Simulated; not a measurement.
# Ca2Ba2P2O6, a composed functional: a self-consistent calculation at fixed positions

Program: an electronic-structure code (development build), plane waves with its own PAW datasets. The cell is a known structure type with other elements put in, at an estimated volume. It was generated, and needn't be a real material.

## Input

Lengths are in Å, energies in eV and positions fractional. Keys for the starting density, mixing and convergence are left out.

```yaml
crystal:
  lattice:
    - [5.545414, 0.0, 0.0]
    - [-2.772707, 4.802471, 0.0]
    - [0.0, 0.0, 13.412261]
  atoms:
    - { symbol: Ca, position: [0.3333, 0.6667, 0.305] }
    - { symbol: Ca, position: [0.6666, 0.3333, 0.805] }
    - { symbol: Ba, position: [0.3333, 0.6667, 0.0] }
    - { symbol: Ba, position: [0.6666, 0.3333, 0.5] }
    - { symbol: P, position: [0.0, 0.0, 0.422] }
    - { symbol: P, position: [0.0, 0.0, 0.922] }
    - { symbol: O, position: [0.137, 0.863, 0.425] }
    - { symbol: O, position: [0.274, 0.137, 0.925] }
    - { symbol: O, position: [0.137, 0.274, 0.425] }
    - { symbol: O, position: [0.863, 0.137, 0.925] }
    - { symbol: O, position: [0.726, 0.863, 0.425] }
    - { symbol: O, position: [0.863, 0.726, 0.925] }
kpoints:
  mp_grid: { grid: [4, 4, 2], shift: [0.0, 0.0, 0.5] }
magnetization:
  spin_polarized: false
scf:
  occupations: { method: fermi_dirac }
  lower_state_search: "off"
hamiltonian:
  pseudopotentials: { kind: paw }
  xc: { exchange: { slater: 0.3, b88: 0.7 }, correlation: pbe }
basis:
  ecutwfc: 420
```

## Result

- Free energy: -20250.6843 eV per cell, -1687.5570 eV per atom (its zero depends on the PAW datasets)
- Energy extrapolated to zero smearing: -20250.5750 eV per cell
- Valence electrons: 86
- k-points at the start of the run: 10
- Spin: not polarised

Electrons near each atom are the smooth valence density's integral over a sphere (radii in Å: Ca 1.40, Ba 1.40, P 1.39, O 0.95). The spheres may overlap, only waves up to 11 Å⁻¹ are summed, and the values aren't ionic charges.

| Atom | Electrons |
|---|---|
| Ca 1 | 8.30 |
| Ca 2 | 8.30 |
| Ba 3 | 7.32 |
| Ba 4 | 7.32 |
| P 5 | 12.35 |
| P 6 | 12.35 |
| O 7 | 6.13 |
| O 8 | 6.13 |
| O 9 | 6.13 |
| O 10 | 6.13 |
| O 11 | 6.13 |
| O 12 | 6.13 |

Long-wave Fourier components of the smooth valence density, as its integral over the cell times exp(-iG·r), in electrons:

| h k l | d, Å | Re | Im |
|---|---|---|---|
| 0 0 2 | 6.706 | 26.1 | 44.5 |
| 0 1 0 | 4.803 | 5.27 | 0.00 |
| 1 0 0 | 4.803 | 5.26 | 0.00 |
| 1 -1 0 | 4.803 | 5.26 | 0.00 |
| 0 1 1 | 4.521 | 14.2 | 0.85 |
| 0 1 -1 | 4.521 | -14.2 | 0.85 |
| 1 0 1 | 4.521 | -14.2 | -0.85 |
| 1 0 -1 | 4.521 | 14.2 | -0.85 |
| 1 -1 1 | 4.521 | 14.2 | 0.85 |
| 1 -1 -1 | 4.521 | -14.2 | 0.85 |
| 0 1 2 | 3.905 | 9.79 | 9.30 |
| 0 1 -2 | 3.905 | 9.79 | -9.30 |
| 1 0 2 | 3.905 | 9.79 | 9.30 |
| 1 0 -2 | 3.905 | 9.79 | -9.30 |

This state isn't known to be the ground state.
